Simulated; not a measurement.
# S2Ti, r2SCAN: a self-consistent calculation at fixed positions

Program: an electronic-structure code (development build), plane waves with its own PAW datasets. The cell is a known structure type with other elements put in, then strained and with its atoms displaced. It was generated, and needn't be a real material.

## Input

Lengths are in Å, energies in eV and positions fractional. Keys for the starting density, mixing and convergence are left out.

```yaml
crystal:
  lattice:
    - [3.206247, 0.045735, 0.021219]
    - [-1.563515, 2.889981, -0.022843]
    - [0.035871, -0.023881, 5.588383]
  atoms:
    - { symbol: S, position: [0.329262, 0.654854, 0.258359] }
    - { symbol: S, position: [0.653842, 0.346458, 0.761611] }
    - { symbol: Ti, position: [0.042183, 0.047315, 0.979648] }
kpoints:
  mp_grid: { grid: [6, 6, 3], shift: [0.0, 0.0, 0.0] }
magnetization:
  spin_polarized: false
scf:
  occupations: { method: fermi_dirac }
  lower_state_search: "off"
hamiltonian:
  pseudopotentials: { kind: paw }
  xc: r2scan
basis:
  ecutwfc: 500
```

## Result

- Free energy: -4319.8325 eV per cell, -1439.9442 eV per atom (its zero depends on the PAW datasets)
- Energy extrapolated to zero smearing: -4319.8268 eV per cell
- Valence electrons: 24
- k-points at the start of the run: 56
- Spin: not polarised

Electrons near each atom are the smooth valence density's integral over a sphere (radii in Å: S 1.32, Ti 1.40). The spheres may overlap, only waves up to 11 Å⁻¹ are summed, and the values aren't ionic charges.

| Atom | Electrons |
|---|---|
| S 1 | 5.38 |
| S 2 | 5.67 |
| Ti 3 | 11.49 |

Long-wave Fourier components of the smooth valence density, as the integral over the cell of the density times exp(-iG·r), in electrons:

| h k l | d, Å | Re | Im |
|---|---|---|---|
| 0 0 1 | 5.588 | 10.1 | 1.23 |
| 0 1 0 | 2.912 | 3.92 | -2.12 |
| 1 0 0 | 2.842 | 4.17 | -1.98 |
| 0 0 2 | 2.794 | 2.05 | 2.33 |
| 1 -1 0 | 2.775 | 4.94 | 0.10 |
| 0 1 -1 | 2.592 | 2.47 | -2.87 |
| 0 1 1 | 2.573 | 9.37 | -1.32 |
| 1 0 1 | 2.541 | 2.92 | -0.87 |
| 1 0 -1 | 2.525 | 8.77 | -1.97 |
| 1 -1 1 | 2.501 | 9.36 | 0.93 |
| 1 -1 -1 | 2.470 | 2.84 | -0.98 |
| 0 1 -2 | 2.025 | 4.92 | -2.42 |
| 0 1 2 | 2.007 | 5.94 | -0.23 |
| 1 0 2 | 2.000 | 5.48 | -0.16 |

This state isn't known to be the ground state.
